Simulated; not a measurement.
# Os2O4, r2SCAN with spin-orbit coupling: a self-consistent calculation at fixed positions

Program: an electronic-structure code (development build), plane waves with its own PAW datasets. The cell is a known structure type with other elements put in, at an estimated volume. It was generated, and needn't be a real material.

## Input

Lengths are in Å, energies in eV and positions fractional. Keys for the starting density, mixing and convergence are left out.

```yaml
crystal:
  lattice:
    - [4.453473, 0.0, 0.0]
    - [0.0, 4.453473, 0.0]
    - [0.0, 0.0, 3.080024]
  atoms:
    - { symbol: Os, position: [0.0, 0.0, 0.0], spin: 2, spin_axis: [0.0, 0.0, 1.0] }
    - { symbol: Os, position: [0.5, 0.5, 0.5], spin: 2, spin_axis: [0.0, 0.0, 1.0] }
    - { symbol: O, position: [0.3058, 0.3058, 0.0] }
    - { symbol: O, position: [0.1942, 0.8058, 0.5] }
    - { symbol: O, position: [0.6942, 0.6942, 0.0] }
    - { symbol: O, position: [0.8058, 0.1942, 0.5] }
kpoints:
  mp_grid: { grid: [4, 4, 6], shift: [0.5, 0.5, 0.5] }
magnetization:
  noncollinear: true
  spin_orbit: true
scf:
  occupations: { method: methfessel_paxton, width: 0.0719 }
hamiltonian:
  pseudopotentials: { kind: paw_fr }
  xc: r2scan
basis:
  ecutwfc: 500
```

## Result

- Free energy: -25015.9939 eV per cell, -4169.3323 eV per atom (its zero depends on the PAW datasets)
- Energy extrapolated to zero smearing: -25015.9945 eV per cell
- Valence electrons: 56
- k-points at the start of the run: 9
- Spin: spinor wavefunctions, with every site's spin moment under 0.01 μB

Electrons near each atom are the smooth valence density's integral over a sphere (radii in Å: Os 1.40, O 0.95). The spheres may overlap, only waves up to 11 Å⁻¹ are summed, and the values aren't ionic charges.

| Atom | Electrons |
|---|---|
| Os 1 | 15.73 |
| Os 2 | 15.73 |
| O 3 | 5.89 |
| O 4 | 5.89 |
| O 5 | 5.89 |
| O 6 | 5.89 |

Long-wave Fourier components of the smooth valence density, as its integral over the cell times exp(-iG·r), in electrons:

| h k l | d, Å | Re | Im |
|---|---|---|---|
| 1 1 0 | 3.149 | 20.9 | 0.00 |
| 1 -1 0 | 3.149 | 20.9 | 0.00 |
| 0 1 1 | 2.533 | 9.49 | 0.00 |
| 0 1 -1 | 2.533 | 9.49 | 0.00 |
| 1 0 1 | 2.533 | 9.49 | 0.00 |
| 1 0 -1 | 2.533 | 9.49 | 0.00 |
| 0 2 0 | 2.227 | 1.92 | 0.00 |
| 2 0 0 | 2.227 | 1.92 | 0.00 |
| 1 1 1 | 2.202 | -11.9 | 0.00 |
| 1 1 -1 | 2.202 | -11.9 | 0.00 |
| 1 -1 1 | 2.202 | 11.9 | 0.00 |
| 1 -1 -1 | 2.202 | 11.9 | 0.00 |
| 1 2 0 | 1.992 | 7.42 | 0.00 |
| 1 -2 0 | 1.992 | -7.42 | 0.00 |

This state isn't known to be the ground state.
